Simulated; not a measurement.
# Ag2ReCl5, PBE: a self-consistent calculation at fixed positions

Program: an electronic-structure code (development build), plane waves with its own PAW datasets. The system is an isolated atom, molecule or cluster in a periodic box.

## Input

Lengths are in Å, energies in eV and positions fractional. Keys for the starting density, mixing and convergence are left out.

```yaml
crystal:
  lattice:
    - [14.018771, 0.0, 0.0]
    - [0.0, 15.609772, 0.0]
    - [0.0, 0.0, 15.872825]
  atoms:
    - { symbol: Ag, position: [0.620445632, 0.659131114, 0.444789348] }
    - { symbol: Re, position: [0.445340554, 0.458976187, 0.436115712], spin: 2 }
    - { symbol: Ag, position: [0.554830236, 0.494738108, 0.66478018] }
    - { symbol: Cl, position: [0.497384685, 0.57694064, 0.355026618] }
    - { symbol: Cl, position: [0.379554368, 0.552912597, 0.539143943] }
    - { symbol: Cl, position: [0.594261783, 0.460293164, 0.509253772] }
    - { symbol: Cl, position: [0.396207152, 0.340868886, 0.517993704] }
    - { symbol: Cl, position: [0.514111975, 0.365002175, 0.33521982] }
kpoints:
  mp_grid: { grid: [1, 1, 1], shift: [0.0, 0.0, 0.0] }
magnetization:
  spin_polarized: true
scf:
  occupations: { method: fermi_dirac, width: 0.0151 }
hamiltonian:
  pseudopotentials: { kind: paw }
  xc: pbe
basis:
  ecutwfc: 420
```

## Result

- Free energy: -31446.0679 eV per cell, -3930.7585 eV per atom (its zero depends on the PAW datasets)
- Energy extrapolated to zero smearing: -31446.0678 eV per cell
- Valence electrons: 88
- k-points at the start of the run: 1
- Spin: collinear
- Total spin moment of the cell: about 4.0 μB

Electrons near each atom are the smooth valence density's integral over a sphere (radii in Å: Ag 1.40, Re 1.40, Cl 1.28). The spheres may overlap, only waves up to 11 Å⁻¹ are summed, and the values aren't ionic charges. The spin moments are the program's own, from other spheres that don't overlap.

| Atom | Electrons | Spin moment, μB |
|---|---|---|
| Ag 1 | 17.75 | 0.06 |
| Re 2 | 13.42 | 1.92 |
| Ag 3 | 17.75 | 0.07 |
| Cl 4 | 6.23 | 0.03 |
| Cl 5 | 6.20 | 0.05 |
| Cl 6 | 6.20 | 0.05 |
| Cl 7 | 6.20 | 0.10 |
| Cl 8 | 6.19 | 0.12 |

Long-wave Fourier components of the smooth valence density, as its integral over the cell times exp(-iG·r), in electrons:

| h k l | d, Å | Re | Im |
|---|---|---|---|
| 0 0 1 | 15.873 | -68.5 | -4.64 |
| 0 1 0 | 15.610 | -70.1 | 3.87 |
| 1 0 0 | 14.019 | -74.1 | 9.33 |
| 0 1 1 | 11.130 | 55.9 | -5.58 |
| 0 1 -1 | 11.130 | 50.8 | -4.12 |
| 1 0 1 | 10.507 | 55.3 | -1.88 |
| 1 0 -1 | 10.507 | 57.4 | -9.80 |
| 1 1 0 | 10.430 | 48.2 | -6.55 |
| 1 -1 0 | 10.430 | 71.9 | -4.69 |
| 1 1 1 | 8.717 | -31.3 | 9.01 |
| 1 1 -1 | 8.717 | -35.4 | 0.42 |
| 1 -1 1 | 8.717 | -51.5 | -2.64 |
| 1 -1 -1 | 8.717 | -60.5 | 3.61 |
| 0 0 2 | 7.936 | 28.1 | 11.9 |

This state isn't known to be the ground state.
